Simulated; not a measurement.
# F2, r2SCAN: a self-consistent calculation at fixed positions

Program: an electronic-structure code (development build), plane waves with its own PAW datasets. The system is an isolated atom, molecule or cluster in a periodic box.

## Input

Lengths are in Å, energies in eV and positions fractional. Keys for the starting density, mixing and convergence are left out.

```yaml
crystal:
  lattice:
    - [8.710149, 0.0, 0.0]
    - [0.0, 8.710149, 0.0]
    - [0.0, 0.0, 8.710149]
  atoms:
    - { symbol: F, position: [0.5, 0.5, 0.417909376], spin: 1.0 }
    - { symbol: F, position: [0.5, 0.5, 0.582090624] }
kpoints:
  mp_grid: { grid: [1, 1, 1], shift: [0.0, 0.0, 0.0] }
magnetization:
  spin_polarized: true
scf:
  occupations: { method: fermi_dirac }
hamiltonian:
  pseudopotentials: { kind: paw }
  xc: r2scan
basis:
  ecutwfc: 500
total_charge: 1
```

## Result

- Free energy: -1600.5611 eV per cell, -800.2805 eV per atom (its zero depends on the PAW datasets)
- Energy extrapolated to zero smearing: -1600.5576 eV per cell
- Valence electrons: 13
- k-points at the start of the run: 1 (the crystal's symmetry wasn't imposed)
- Spin: collinear
- Total spin moment of the cell: about 1.0 μB

Electrons near each atom are the smooth valence density's integral over a sphere (radii in Å: F 0.96). The spheres may overlap, only waves up to 11 Å⁻¹ are summed, and the values aren't ionic charges. The spin moments are the program's own, from other spheres that don't overlap.

| Atom | Electrons | Spin moment, μB |
|---|---|---|
| F 1 | 6.27 | 0.41 |
| F 2 | 6.27 | 0.41 |

Long-wave Fourier components of the smooth valence density, as its integral over the cell times exp(-iG·r), in electrons:

| h k l | d, Å | Re | Im |
|---|---|---|---|
| 0 0 1 | 8.710 | -11.0 | 0.00 |
| 0 1 0 | 8.710 | -12.6 | 0.00 |
| 1 0 0 | 8.710 | -12.6 | 0.00 |
| 0 1 1 | 6.159 | 10.7 | 0.00 |
| 0 1 -1 | 6.159 | 10.7 | 0.00 |
| 1 0 1 | 6.159 | 10.7 | 0.00 |
| 1 0 -1 | 6.159 | 10.7 | 0.00 |
| 1 1 0 | 6.159 | 12.2 | 0.00 |
| 1 -1 0 | 6.159 | 12.2 | 0.00 |
| 1 1 1 | 5.029 | -10.3 | 0.00 |
| 1 1 -1 | 5.029 | -10.3 | 0.00 |
| 1 -1 1 | 5.029 | -10.3 | 0.00 |
| 1 -1 -1 | 5.029 | -10.3 | 0.00 |
| 0 0 2 | 4.355 | 6.00 | 0.00 |

This state isn't known to be the ground state.
